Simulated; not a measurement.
# SrSi4Pt6, a composed functional: a self-consistent calculation at fixed positions

Program: an electronic-structure code (development build), plane waves with its own PAW datasets. The cell is a known structure type with other elements put in, at an estimated volume. It was generated, and needn't be a real material.

## Input

Lengths are in Å, energies in eV and positions fractional. Keys for the starting density, mixing and convergence are left out.

```yaml
crystal:
  lattice:
    - [7.195157, 0.0, 0.0]
    - [-3.597578, 6.231191, 0.0]
    - [0.0, 0.0, 3.813014]
  atoms:
    - { symbol: Sr, position: [0.0, 0.0, 0.0] }
    - { symbol: Si, position: [0.8095, 0.1905, 0.5] }
    - { symbol: Si, position: [0.381, 0.1905, 0.5] }
    - { symbol: Si, position: [0.8095, 0.619, 0.5] }
    - { symbol: Pt, position: [0.5347, 0.4653, 0.0] }
    - { symbol: Pt, position: [0.9306, 0.4653, 0.0] }
    - { symbol: Pt, position: [0.5347, 0.0694, 0.0] }
    - { symbol: Si, position: [0.3333, 0.6667, 0.0] }
    - { symbol: Pt, position: [0.2022, 0.7978, 0.5] }
    - { symbol: Pt, position: [0.5956, 0.7978, 0.5] }
    - { symbol: Pt, position: [0.2022, 0.4044, 0.5] }
kpoints:
  mp_grid: { grid: [3, 3, 5], shift: [0.0, 0.0, 0.5] }
magnetization:
  spin_polarized: false
scf:
  occupations: { method: fermi_dirac, width: 0.1395 }
  lower_state_search: "off"
hamiltonian:
  pseudopotentials: { kind: paw }
  xc: { exchange: r2scan, correlation: pbe }
basis:
  ecutwfc: 500
```

## Result

- Free energy: -81328.7130 eV per cell, -7393.5194 eV per atom (its zero depends on the PAW datasets)
- Energy extrapolated to zero smearing: -81328.5945 eV per cell
- Valence electrons: 134
- k-points at the start of the run: 12
- Spin: not polarised

Electrons near each atom are the smooth valence density's integral over a sphere (radii in Å: Sr 1.40, Si 1.40, Pt 1.40). The spheres may overlap, only waves up to 11 Å⁻¹ are summed, and the values aren't ionic charges.

| Atom | Electrons |
|---|---|
| Sr 1 | 8.22 |
| Si 2 | 3.73 |
| Si 3 | 3.73 |
| Si 4 | 3.73 |
| Pt 5 | 17.21 |
| Pt 6 | 17.21 |
| Pt 7 | 17.21 |
| Si 8 | 4.08 |
| Pt 9 | 17.29 |
| Pt 10 | 17.29 |
| Pt 11 | 17.29 |

Long-wave Fourier components of the smooth valence density, as its integral over the cell times exp(-iG·r), in electrons:

| h k l | d, Å | Re | Im |
|---|---|---|---|
| 0 1 0 | 6.231 | -13.7 | 6.86 |
| 1 0 0 | 6.231 | -13.7 | -6.86 |
| 1 -1 0 | 6.231 | -13.7 | 6.86 |
| 0 0 1 | 3.813 | 2.32 | 0.00 |
| 1 1 0 | 3.598 | -8.65 | 0.00 |
| 2 -1 0 | 3.598 | -8.65 | 0.00 |
| 1 -2 0 | 3.598 | -8.65 | 0.00 |
| 0 1 1 | 3.252 | -5.19 | -23.0 |
| 0 1 -1 | 3.252 | -5.19 | -23.0 |
| 1 0 1 | 3.252 | -5.19 | 23.0 |
| 1 0 -1 | 3.252 | -5.19 | 23.0 |
| 1 -1 1 | 3.252 | -5.19 | -23.0 |
| 1 -1 -1 | 3.252 | -5.19 | -23.0 |
| 0 2 0 | 3.116 | 15.7 | 20.4 |

This state isn't known to be the ground state.
